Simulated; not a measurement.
# Pd2Sn2, r2SCAN: a self-consistent calculation at fixed positions

Program: an electronic-structure code (development build), plane waves with its own PAW datasets. The cell matches entry 9008908 of the Crystallography Open Database, at 1.020 times its volume per atom.

## Input

Lengths are in Å, energies in eV and positions fractional. Keys for the starting density, mixing and convergence are left out.

```yaml
crystal:
  lattice:
    - [4.40661077, 0.0, 0.0]
    - [-2.20330538, 3.81623766, 0.0]
    - [0.0, 0.0, 5.66377314]
  atoms:
    - { symbol: Pd, position: [0.0, 0.0, 0.0] }
    - { symbol: Pd, position: [0.0, 0.0, 0.5] }
    - { symbol: Sn, position: [0.33333, 0.66667, 0.25] }
    - { symbol: Sn, position: [0.66666, 0.33333, 0.75] }
kpoints:
  mp_grid: { grid: [5, 5, 3], shift: [0.0, 0.0, 0.5] }
magnetization:
  spin_polarized: false
scf:
  occupations: { method: fermi_dirac, width: 0.0171 }
  lower_state_search: "off"
hamiltonian:
  pseudopotentials: { kind: paw }
  xc: r2scan
basis:
  ecutwfc: 500
```

## Result

- Free energy: -26050.0304 eV per cell, -6512.5076 eV per atom (its zero depends on the PAW datasets)
- Energy extrapolated to zero smearing: -26050.0279 eV per cell
- Valence electrons: 64
- k-points at the start of the run: 10
- Spin: not polarised

Electrons near each atom are the smooth valence density's integral over a sphere (radii in Å: Pd 1.40, Sn 1.40). The spheres may overlap, only waves up to 11 Å⁻¹ are summed, and the values aren't ionic charges.

| Atom | Electrons |
|---|---|
| Pd 1 | 17.23 |
| Pd 2 | 17.23 |
| Sn 3 | 12.08 |
| Sn 4 | 12.08 |

Long-wave Fourier components of the smooth valence density, as the integral over the cell of the density times exp(-iG·r), in electrons:

| h k l | d, Å | Re | Im |
|---|---|---|---|
| 0 1 0 | 3.816 | 17.6 | 0.00 |
| 1 -1 0 | 3.816 | 17.6 | 0.00 |
| 1 0 0 | 3.816 | 17.6 | 0.00 |
| 0 1 1 | 3.165 | 14.6 | 0.00 |
| 0 1 -1 | 3.165 | -14.6 | 0.00 |
| 1 -1 1 | 3.165 | 14.6 | 0.00 |
| 1 -1 -1 | 3.165 | -14.6 | 0.00 |
| 1 0 1 | 3.165 | -14.6 | 0.00 |
| 1 0 -1 | 3.165 | 14.6 | 0.00 |
| 0 0 2 | 2.832 | 6.73 | 0.00 |
| 0 1 2 | 2.274 | 23.8 | 0.00 |
| 0 1 -2 | 2.274 | 23.8 | 0.00 |
| 1 0 2 | 2.274 | 23.8 | 0.00 |
| 1 0 -2 | 2.274 | 23.8 | 0.00 |

This state isn't known to be the ground state.
